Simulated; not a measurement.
# BaMnAg2S4, r2SCAN +U: a self-consistent calculation at fixed positions

Program: an electronic-structure code (development build), plane waves with its own PAW datasets. The cell is a known structure type with other elements put in, at an estimated volume. It was generated, and needn't be a real material.

## Input

Lengths are in Å, energies in eV and positions fractional. Keys for the starting density, mixing and convergence are left out.

```yaml
crystal:
  lattice:
    - [-3.52980578, 4.02012545, 3.39459574]
    - [3.52980578, -4.02012545, 3.39459574]
    - [3.52980578, 4.02012545, -3.39459574]
  atoms:
    - { symbol: Ba, position: [0.0, 0.0, 0.0] }
    - { symbol: Mn, position: [0.5, 0.0, 0.5], spin: 4.5 }
    - { symbol: Ag, position: [0.2041, 0.5, 0.7041] }
    - { symbol: Ag, position: [0.7959, 0.5, 0.2959] }
    - { symbol: S, position: [0.5335, 0.3959, 0.5262] }
    - { symbol: S, position: [0.8697, 0.0073, 0.4738] }
    - { symbol: S, position: [0.4665, 0.9927, 0.8624] }
    - { symbol: S, position: [0.1303, 0.6041, 0.1376] }
kpoints:
  mp_grid: { grid: [4, 4, 4], shift: [0.0, 0.0, 0.0] }
magnetization:
  spin_polarized: true
scf:
  occupations: { method: tetrahedron }
  lower_state_search: "off"
hamiltonian:
  pseudopotentials: { kind: paw }
  xc: r2scan
  hubbard:
    projectors: all-electron-ortho-atomic
    sites: [{ species: Mn, l: d, u: 5.86, j: 0.72 }]
basis:
  ecutwfc: 500
```

## Result

- Free energy: -28705.3787 eV per cell, -3588.1723 eV per atom (its zero depends on the PAW datasets)
- Valence electrons: 87
- k-points at the start of the run: 36 (the crystal's symmetry wasn't imposed)
- Spin: collinear
- Total spin moment of the cell: about 3.9 μB

Electrons near each atom are the smooth valence density's integral over a sphere (radii in Å: Ba 1.40, Mn 1.40, Ag 1.40, S 1.32). The spheres may overlap, only waves up to 11 Å⁻¹ are summed, and the values aren't ionic charges. The spin moments are the program's own, from other spheres that don't overlap.

| Atom | Electrons | Spin moment, μB |
|---|---|---|
| Ba 1 | 7.33 | 0.01 |
| Mn 2 | 14.18 | 4.26 |
| Ag 3 | 17.98 | -0.09 |
| Ag 4 | 17.98 | -0.09 |
| S 5 | 5.34 | -0.14 |
| S 6 | 5.34 | -0.14 |
| S 7 | 5.34 | -0.14 |
| S 8 | 5.34 | -0.14 |

Eigenvalues of the Hubbard occupation matrices (spin up; spin down):

- Mn 2 3d: 0.97 0.98 0.99 0.99 1.00; 0.03 0.04 0.07 0.08 0.08

Long-wave Fourier components of the smooth valence density, as its integral over the cell times exp(-iG·r), in electrons:

| h k l | d, Å | Re | Im |
|---|---|---|---|
| 0 0 1 | 5.305 | -18.7 | 0.00 |
| 1 -1 0 | 5.305 | -18.7 | 0.00 |
| 1 0 0 | 5.187 | 0.26 | 0.00 |
| 0 1 -1 | 5.187 | 0.26 | 0.00 |
| 1 0 -1 | 4.894 | -11.2 | 0.00 |
| 0 1 0 | 4.894 | -11.2 | 0.00 |
| 1 -1 1 | 4.020 | -15.9 | 0.00 |
| 1 -1 -1 | 3.530 | 33.2 | 0.00 |
| 1 1 -1 | 3.395 | 31.9 | 0.00 |
| 0 1 -2 | 3.106 | 35.1 | -8.60 |
| 1 0 1 | 3.106 | 35.1 | -8.60 |
| 1 -2 1 | 3.106 | 35.1 | -8.60 |
| 2 -1 0 | 3.106 | 35.1 | 8.60 |
| 0 1 1 | 2.918 | 1.28 | 5.41 |

This state isn't known to be the ground state.
